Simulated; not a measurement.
# Ni4Ag2Nd2, a composed functional: a self-consistent calculation at fixed positions

Program: an electronic-structure code (development build), plane waves with its own PAW datasets. The cell is a known structure type with other elements put in, at an estimated volume. It was generated, and needn't be a real material.

## Input

Lengths are in Å, energies in eV and positions fractional. Keys for the starting density, mixing and convergence are left out.

```yaml
crystal:
  lattice:
    - [3.734054, 0.0, 0.0]
    - [0.0, 3.770817, 0.0]
    - [0.0, 0.0, 9.773449]
  atoms:
    - { symbol: Ni, position: [0.25, 0.25, 0.1793] }
    - { symbol: Ni, position: [0.75, 0.75, 0.8207] }
    - { symbol: Ag, position: [0.25, 0.75, 0.0001] }
    - { symbol: Ag, position: [0.75, 0.25, 0.9999] }
    - { symbol: Nd, position: [0.25, 0.25, 0.7301] }
    - { symbol: Nd, position: [0.75, 0.75, 0.2699] }
    - { symbol: Ni, position: [0.25, 0.75, 0.4955] }
    - { symbol: Ni, position: [0.75, 0.25, 0.5045] }
kpoints:
  mp_grid: { grid: [5, 5, 2], shift: [0.5, 0.0, 0.0] }
magnetization:
  spin_polarized: false
scf:
  occupations: { method: fermi_dirac }
  lower_state_search: "off"
hamiltonian:
  pseudopotentials: { kind: paw }
  xc: { exchange: rpw86, correlation: pbe }
basis:
  ecutwfc: 420
```

## Result

- Free energy: -53519.3559 eV per cell, -6689.9195 eV per atom (its zero depends on the PAW datasets)
- Energy extrapolated to zero smearing: -53518.8083 eV per cell
- Valence electrons: 138
- k-points at the start of the run: 18
- Spin: not polarised

Electrons near each atom are the smooth valence density's integral over a sphere (radii in Å: Ni 1.38, Ag 1.40, Nd 1.40). The spheres may overlap, only waves up to 11 Å⁻¹ are summed, and the values aren't ionic charges.

| Atom | Electrons |
|---|---|
| Ni 1 | 17.75 |
| Ni 2 | 17.75 |
| Ag 3 | 18.46 |
| Ag 4 | 18.46 |
| Nd 5 | 11.64 |
| Nd 6 | 11.64 |
| Ni 7 | 17.43 |
| Ni 8 | 17.43 |

Long-wave Fourier components of the smooth valence density, as its integral over the cell times exp(-iG·r), in electrons:

| h k l | d, Å | Re | Im |
|---|---|---|---|
| 0 0 1 | 9.773 | 13.2 | 0.00 |
| 0 0 2 | 4.887 | 24.3 | 0.00 |
| 0 1 1 | 3.518 | -10.1 | 0.00 |
| 0 1 -1 | 3.518 | 10.1 | 0.00 |
| 1 0 1 | 3.488 | -11.8 | 0.00 |
| 1 0 -1 | 3.488 | 11.8 | 0.00 |
| 0 0 3 | 3.258 | -23.8 | 0.00 |
| 0 1 2 | 2.985 | -25.8 | 0.00 |
| 0 1 -2 | 2.985 | 25.8 | 0.00 |
| 1 0 2 | 2.967 | -22.7 | 0.00 |
| 1 0 -2 | 2.967 | 22.7 | 0.00 |
| 1 1 0 | 2.653 | 11.7 | 0.00 |
| 1 -1 0 | 2.653 | -11.7 | 0.00 |
| 1 1 1 | 2.561 | -12.2 | 0.00 |

This state isn't known to be the ground state.
